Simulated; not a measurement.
# F6Rb2Co, PBE +U: a self-consistent calculation at fixed positions

Program: an electronic-structure code (development build), plane waves with its own PAW datasets. The cell is disordered. It was generated, and needn't be a real material.

## Input

Lengths are in Å, energies in eV and positions fractional. Keys for the starting density, mixing and convergence are left out.

```yaml
crystal:
  lattice:
    - [5.36818, -0.519325, -0.870924]
    - [0.30001, 5.066938, -0.31938]
    - [0.404151, 0.713309, 5.603364]
  symmetry: { detect: false, time_reversal: true }
  atoms:
    - { symbol: F, position: [0.06236, 0.461339, 0.94137] }
    - { symbol: F, position: [0.846375, 0.6763, 0.228444] }
    - { symbol: F, position: [0.917544, 0.114715, 0.638801] }
    - { symbol: F, position: [0.76285, 0.876307, 0.832583] }
    - { symbol: F, position: [0.958269, 0.810739, 0.520938] }
    - { symbol: F, position: [0.260237, 0.396157, 0.299794] }
    - { symbol: Rb, position: [0.443144, 0.892315, 0.415459] }
    - { symbol: Rb, position: [0.558808, 0.373091, 0.909992] }
    - { symbol: Co, position: [0.162296, 0.876822, 0.889713], spin: 3.0 }
kpoints:
  mp_grid: { grid: [4, 4, 3], shift: [0.0, 0.0, 0.5] }
magnetization:
  spin_polarized: true
scf:
  occupations: { method: fermi_dirac }
  lower_state_search: "off"
hamiltonian:
  pseudopotentials: { kind: paw }
  xc: pbe
  hubbard:
    projectors: all-electron-ortho-atomic
    sites: [{ l: d, u_eff: 1.74, site: 8 }]
total_charge: -1
basis:
  ecutwfc: 420
```

## Result

- Free energy: -16498.3816 eV per cell, -1833.1535 eV per atom (its zero depends on the PAW datasets)
- Energy extrapolated to zero smearing: -16498.3226 eV per cell
- Valence electrons: 78
- k-points at the start of the run: 26
- Spin: collinear
- Total spin moment of the cell: about 1.9 μB

Electrons near each atom are the smooth valence density's integral over a sphere (radii in Å: F 0.96, Rb 1.40, Co 1.39). The spheres may overlap, only waves up to 11 Å⁻¹ are summed, and the values aren't ionic charges. The spin moments are the program's own, from other spheres that don't overlap.

| Atom | Electrons | Spin moment, μB |
|---|---|---|
| F 1 | 6.64 | 0.04 |
| F 2 | 6.58 | -0.11 |
| F 3 | 6.63 | -0.14 |
| F 4 | 6.69 | 0.06 |
| F 5 | 6.58 | -0.29 |
| F 6 | 6.65 | 0.02 |
| Rb 7 | 7.51 | 0.00 |
| Rb 8 | 7.51 | 0.00 |
| Co 9 | 15.87 | 2.19 |

Eigenvalues of the Hubbard occupation matrices (spin up; spin down):

- Co 9 3d: 0.99 0.99 0.99 0.99 1.00; 0.06 0.08 0.52 0.98 0.99

Long-wave Fourier components of the smooth valence density, as its integral over the cell times exp(-iG·r), in electrons:

| h k l | d, Å | Re | Im |
|---|---|---|---|
| 0 0 1 | 5.623 | 9.08 | 10.9 |
| 1 0 0 | 5.435 | 17.4 | -4.99 |
| 0 1 0 | 5.073 | 8.35 | 16.3 |
| 1 0 -1 | 4.115 | 5.14 | -14.5 |
| 0 1 1 | 3.895 | -8.10 | 15.9 |
| 1 -1 0 | 3.746 | 6.23 | -8.60 |
| 1 0 1 | 3.729 | 0.26 | 2.92 |
| 1 1 0 | 3.672 | 2.40 | 10.5 |
| 0 1 -1 | 3.650 | -4.84 | -13.7 |
| 1 -1 -1 | 3.299 | -6.61 | -9.38 |
| 1 1 -1 | 3.102 | 3.33 | -19.3 |
| 1 1 1 | 3.048 | 4.23 | 17.7 |
| 1 -1 1 | 2.963 | -2.44 | -11.1 |
| 0 0 2 | 2.811 | 1.60 | 22.2 |

This state isn't known to be the ground state.
